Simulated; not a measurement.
# P2ZrH2O6, r2SCAN: a self-consistent calculation at fixed positions

Program: an electronic-structure code (development build), plane waves with its own PAW datasets. The cell is strained, with displaced atoms. It was generated, and needn't be a real material.

## Input

Lengths are in Å, energies in eV and positions fractional. Keys for the starting density, mixing and convergence are left out.

```yaml
crystal:
  lattice:
    - [5.234251, 0.049578, -0.018353]
    - [-2.57419, 4.535592, 0.018332]
    - [-0.018899, 0.010886, 5.298499]
  atoms:
    - { symbol: P, position: [0.335857, 0.671701, 0.299099] }
    - { symbol: P, position: [0.65419, 0.330025, 0.70125] }
    - { symbol: Zr, position: [0.000387, 0.002289, 0.004228] }
    - { symbol: H, position: [0.33448, 0.669393, 0.549086] }
    - { symbol: H, position: [0.669368, 0.333503, 0.444763] }
    - { symbol: O, position: [0.182675, 0.819055, 0.219985] }
    - { symbol: O, position: [0.179651, 0.360216, 0.210941] }
    - { symbol: O, position: [0.636116, 0.823227, 0.212673] }
    - { symbol: O, position: [0.825327, 0.188198, 0.783285] }
    - { symbol: O, position: [0.814618, 0.634118, 0.785247] }
    - { symbol: O, position: [0.357177, 0.181791, 0.78616] }
kpoints:
  mp_grid: { grid: [4, 4, 4], shift: [0.5, 0.0, 0.0] }
magnetization:
  spin_polarized: false
scf:
  occupations: { method: cold, width: 0.1666 }
  lower_state_search: "off"
hamiltonian:
  pseudopotentials: { kind: paw }
  xc: r2scan
basis:
  ecutwfc: 500
```

## Result

- Free energy: -9165.0312 eV per cell, -833.1847 eV per atom (its zero depends on the PAW datasets)
- Energy extrapolated to zero smearing: -9165.0312 eV per cell
- Valence electrons: 60
- k-points at the start of the run: 32
- Spin: not polarised

Electrons near each atom are the smooth valence density's integral over a sphere (radii in Å: P 1.39, Zr 1.40, H 0.66, O 0.95). The spheres may overlap, only waves up to 11 Å⁻¹ are summed, and the values aren't ionic charges.

| Atom | Electrons |
|---|---|
| P 1 | 10.17 |
| P 2 | 10.09 |
| Zr 3 | 10.70 |
| H 4 | 0.86 |
| H 5 | 0.83 |
| O 6 | 6.15 |
| O 7 | 6.06 |
| O 8 | 6.10 |
| O 9 | 6.08 |
| O 10 | 6.08 |
| O 11 | 6.11 |

Long-wave Fourier components of the smooth valence density, as the integral over the cell of the density times exp(-iG·r), in electrons:

| h k l | d, Å | Re | Im |
|---|---|---|---|
| 0 0 1 | 5.298 | 12.5 | -0.23 |
| 1 0 0 | 4.577 | 6.54 | -0.26 |
| 0 1 0 | 4.560 | 6.56 | -0.40 |
| 1 -1 0 | 4.503 | 6.60 | 0.20 |
| 1 0 -1 | 3.471 | 21.3 | 0.03 |
| 0 1 1 | 3.463 | 21.4 | -1.01 |
| 1 0 1 | 3.456 | -4.47 | -0.05 |
| 0 1 -1 | 3.449 | -4.92 | 0.36 |
| 1 -1 -1 | 3.445 | -4.32 | 0.01 |
| 1 -1 1 | 3.417 | 21.4 | 0.67 |
| 1 1 0 | 2.650 | 0.80 | -0.79 |
| 0 0 2 | 2.649 | -18.2 | -0.30 |
| 2 -1 0 | 2.617 | 0.67 | 0.11 |
| 1 -2 0 | 2.607 | 0.78 | 0.67 |

This state isn't known to be the ground state.
